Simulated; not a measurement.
# Ru2O4, PBE with spin-orbit coupling: a self-consistent calculation at fixed positions

Program: an electronic-structure code (development build), plane waves with its own PAW datasets. The cell matches entry 1548818 of the Crystallography Open Database, at 1.049 times its volume per atom.

## Input

Lengths are in Å, energies in eV and positions fractional. Keys for the starting density, mixing and convergence are left out.

```yaml
crystal:
  lattice:
    - [4.564503, 0.0, 0.0]
    - [0.0, 4.564503, 0.0]
    - [0.0, 0.0, 3.156813]
  atoms:
    - { symbol: Ru, position: [0.0, 0.0, 0.0], spin: 2, spin_axis: [0.0, 0.0, 1.0] }
    - { symbol: Ru, position: [0.5, 0.5, 0.5], spin: 2, spin_axis: [0.0, 0.0, 1.0] }
    - { symbol: O, position: [0.3058, 0.3058, 0.0] }
    - { symbol: O, position: [0.1942, 0.8058, 0.5] }
    - { symbol: O, position: [0.6942, 0.6942, 0.0] }
    - { symbol: O, position: [0.8058, 0.1942, 0.5] }
kpoints:
  mp_grid: { grid: [4, 4, 6], shift: [0.5, 0.5, 0.0] }
magnetization:
  noncollinear: true
  spin_orbit: true
scf:
  occupations: { method: methfessel_paxton, width: 0.1592 }
hamiltonian:
  pseudopotentials: { kind: paw_fr }
  xc: pbe
basis:
  ecutwfc: 420
```

## Result

- Free energy: -14026.5148 eV per cell, -2337.7525 eV per atom (its zero depends on the PAW datasets)
- Energy extrapolated to zero smearing: -14026.5137 eV per cell
- Valence electrons: 56
- k-points at the start of the run: 12
- Spin: spinor wavefunctions, with every site's spin moment under 0.01 μB

Electrons near each atom are the smooth valence density's integral over a sphere (radii in Å: Ru 1.40, O 0.95). The spheres may overlap, only waves up to 11 Å⁻¹ are summed, and the values aren't ionic charges.

| Atom | Electrons |
|---|---|
| Ru 1 | 15.60 |
| Ru 2 | 15.60 |
| O 3 | 5.69 |
| O 4 | 5.69 |
| O 5 | 5.69 |
| O 6 | 5.69 |

Long-wave Fourier components of the smooth valence density, as its integral over the cell times exp(-iG·r), in electrons:

| h k l | d, Å | Re | Im |
|---|---|---|---|
| 1 1 0 | 3.228 | 22.3 | 0.00 |
| 1 -1 0 | 3.228 | 22.3 | 0.00 |
| 0 1 1 | 2.596 | 11.0 | 0.00 |
| 0 1 -1 | 2.596 | 11.0 | 0.00 |
| 1 0 1 | 2.596 | 11.0 | 0.00 |
| 1 0 -1 | 2.596 | 11.0 | 0.00 |
| 0 2 0 | 2.282 | 3.45 | 0.00 |
| 2 0 0 | 2.282 | 3.45 | 0.00 |
| 1 1 1 | 2.257 | -12.1 | 0.00 |
| 1 1 -1 | 2.257 | -12.1 | 0.00 |
| 1 -1 1 | 2.257 | 12.1 | 0.00 |
| 1 -1 -1 | 2.257 | 12.1 | 0.00 |
| 1 2 0 | 2.041 | 7.53 | 0.00 |
| 1 -2 0 | 2.041 | -7.53 | 0.00 |

This state isn't known to be the ground state.
